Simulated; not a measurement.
# RbMn2O3, r2SCAN: a self-consistent calculation at fixed positions

Program: an electronic-structure code (development build), plane waves with its own PAW datasets. The cell is a crystal's, with a point defect. It was generated, and needn't be a real material.

## Input

Lengths are in Å, energies in eV and positions fractional. Keys for the starting density, mixing and convergence are left out.

```yaml
crystal:
  lattice:
    - [0.066805, 0.093991, 3.649806]
    - [0.183798, -4.539363, -0.116033]
    - [5.496362, 1.992845, -1.663754]
  atoms:
    - { symbol: Rb, position: [0.493883, 0.986058, 0.014083] }
    - { symbol: Mn, position: [0.204609, 0.680991, 0.396472] }
    - { symbol: Mn, position: [0.792072, 0.331668, 0.644493] }
    - { symbol: O, position: [0.247259, 0.197263, 0.415889] }
    - { symbol: O, position: [0.781176, 0.787142, 0.565813] }
    - { symbol: O, position: [0.993287, 0.484406, 0.979947] }
kpoints:
  mp_grid: { grid: [5, 4, 3], shift: [0.0, 0.5, 0.5] }
magnetization:
  spin_polarized: false
scf:
  occupations: { method: gaussian, width: 0.0491 }
  lower_state_search: "off"
hamiltonian:
  pseudopotentials: { kind: paw }
  xc: r2scan
basis:
  ecutwfc: 500
```

## Result

- Free energy: -12787.0975 eV per cell, -2131.1829 eV per atom (its zero depends on the PAW datasets)
- Energy extrapolated to zero smearing: -12787.0892 eV per cell
- Valence electrons: 57
- k-points at the start of the run: 30
- Spin: not polarised

Electrons near each atom are the smooth valence density's integral over a sphere (radii in Å: Rb 1.40, Mn 1.40, O 0.95). The spheres may overlap, only waves up to 11 Å⁻¹ are summed, and the values aren't ionic charges.

| Atom | Electrons |
|---|---|
| Rb 1 | 7.52 |
| Mn 2 | 14.15 |
| Mn 3 | 14.32 |
| O 4 | 5.56 |
| O 5 | 5.58 |
| O 6 | 5.56 |

Long-wave Fourier components of the smooth valence density, as its integral over the cell times exp(-iG·r), in electrons:

| h k l | d, Å | Re | Im |
|---|---|---|---|
| 0 0 1 | 5.604 | -16.0 | 1.91 |
| 0 1 0 | 4.320 | -7.51 | 0.58 |
| 0 1 -1 | 4.079 | -4.80 | 0.51 |
| 1 0 0 | 3.507 | 7.06 | -0.06 |
| 1 0 -1 | 3.426 | 14.0 | 0.01 |
| 0 1 1 | 3.005 | 13.0 | -5.00 |
| 1 -1 0 | 2.915 | -19.7 | -1.78 |
| 0 0 2 | 2.802 | 13.2 | 0.93 |
| 0 1 -2 | 2.770 | 11.2 | 5.73 |
| 1 1 -1 | 2.766 | -19.0 | -3.64 |
| 1 0 1 | 2.662 | -20.5 | 3.00 |
| 1 -1 -1 | 2.609 | -3.32 | 3.72 |
| 1 1 0 | 2.564 | -0.92 | -1.03 |
| 1 -1 1 | 2.564 | 0.78 | -0.40 |

This state isn't known to be the ground state.
